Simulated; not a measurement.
# Ir4Ni6Bi4, a composed functional: a self-consistent calculation at fixed positions

Program: an electronic-structure code (development build), plane waves with its own PAW datasets. The cell is a known structure type with other elements put in, at an estimated volume. It was generated, and needn't be a real material.

## Input

Lengths are in Å, energies in eV and positions fractional. Keys for the starting density, mixing and convergence are left out.

```yaml
crystal:
  lattice:
    - [5.254234, 3.833007, 0.0]
    - [5.254234, -3.833007, 0.0]
    - [-0.059031, -3.833007, -5.524595]
  atoms:
    - { symbol: Ir, position: [0.4998, 0.7435, 0.1901] }
    - { symbol: Ir, position: [0.0664, 0.6903, 0.8099] }
    - { symbol: Ir, position: [0.5002, 0.2565, 0.8099] }
    - { symbol: Ir, position: [0.9336, 0.3097, 0.1901] }
    - { symbol: Ni, position: [0.0, 0.0, 0.5] }
    - { symbol: Ni, position: [0.5, 0.5, 0.5] }
    - { symbol: Bi, position: [0.5157, 0.2177, 0.298] }
    - { symbol: Bi, position: [0.4843, 0.7823, 0.702] }
    - { symbol: Ni, position: [0.2276, 0.018, 0.2096] }
    - { symbol: Ni, position: [0.7724, 0.982, 0.7904] }
    - { symbol: Bi, position: [0.994, 0.2509, 0.7431] }
    - { symbol: Bi, position: [0.006, 0.7491, 0.2569] }
    - { symbol: Ni, position: [0.7737, 0.7263, 0.5] }
    - { symbol: Ni, position: [0.2263, 0.2737, 0.5] }
kpoints:
  mp_grid: { grid: [4, 4, 3], shift: [0.5, 0.0, 0.5] }
magnetization:
  spin_polarized: false
scf:
  occupations: { method: methfessel_paxton, width: 0.1025 }
  lower_state_search: "off"
hamiltonian:
  pseudopotentials: { kind: paw }
  xc: { exchange: rpw86, correlation: vwn5 }
basis:
  ecutwfc: 420
```

## Result

- Free energy: -134105.1571 eV per cell, -9578.9398 eV per atom (its zero depends on the PAW datasets)
- Energy extrapolated to zero smearing: -134105.1569 eV per cell
- Valence electrons: 236
- k-points at the start of the run: 24
- Spin: not polarised

Electrons near each atom are the smooth valence density's integral over a sphere (radii in Å: Ir 1.40, Ni 1.38, Bi 1.40). The spheres may overlap, only waves up to 11 Å⁻¹ are summed, and the values aren't ionic charges.

| Atom | Electrons |
|---|---|
| Ir 1 | 16.39 |
| Ir 2 | 16.39 |
| Ir 3 | 16.39 |
| Ir 4 | 16.39 |
| Ni 5 | 18.74 |
| Ni 6 | 18.74 |
| Bi 7 | 13.05 |
| Bi 8 | 13.05 |
| Ni 9 | 18.64 |
| Ni 10 | 18.64 |
| Bi 11 | 13.09 |
| Bi 12 | 13.09 |
| Ni 13 | 18.71 |
| Ni 14 | 18.71 |

Long-wave Fourier components of the smooth valence density, as its integral over the cell times exp(-iG·r), in electrons:

| h k l | d, Å | Re | Im |
|---|---|---|---|
| 0 0 1 | 5.525 | -44.6 | 0.00 |
| 0 1 0 | 5.417 | 20.7 | 0.00 |
| 1 0 -1 | 5.417 | 20.7 | 0.00 |
| 0 1 1 | 5.388 | 7.11 | 0.00 |
| 1 0 0 | 5.388 | 7.12 | 0.00 |
| 1 1 0 | 5.254 | 1.58 | 0.00 |
| 1 -1 -1 | 3.833 | -34.0 | 0.00 |
| 1 1 -1 | 3.828 | 37.6 | 0.00 |
| 1 1 1 | 3.787 | -34.4 | 0.00 |
| 0 1 -1 | 3.174 | 7.78 | 0.00 |
| 1 0 -2 | 3.174 | 7.79 | 0.00 |
| 0 1 2 | 3.157 | -17.7 | 0.00 |
| 1 0 1 | 3.157 | -17.7 | 0.00 |
| 1 -1 0 | 3.149 | 42.2 | 0.00 |

This state isn't known to be the ground state.
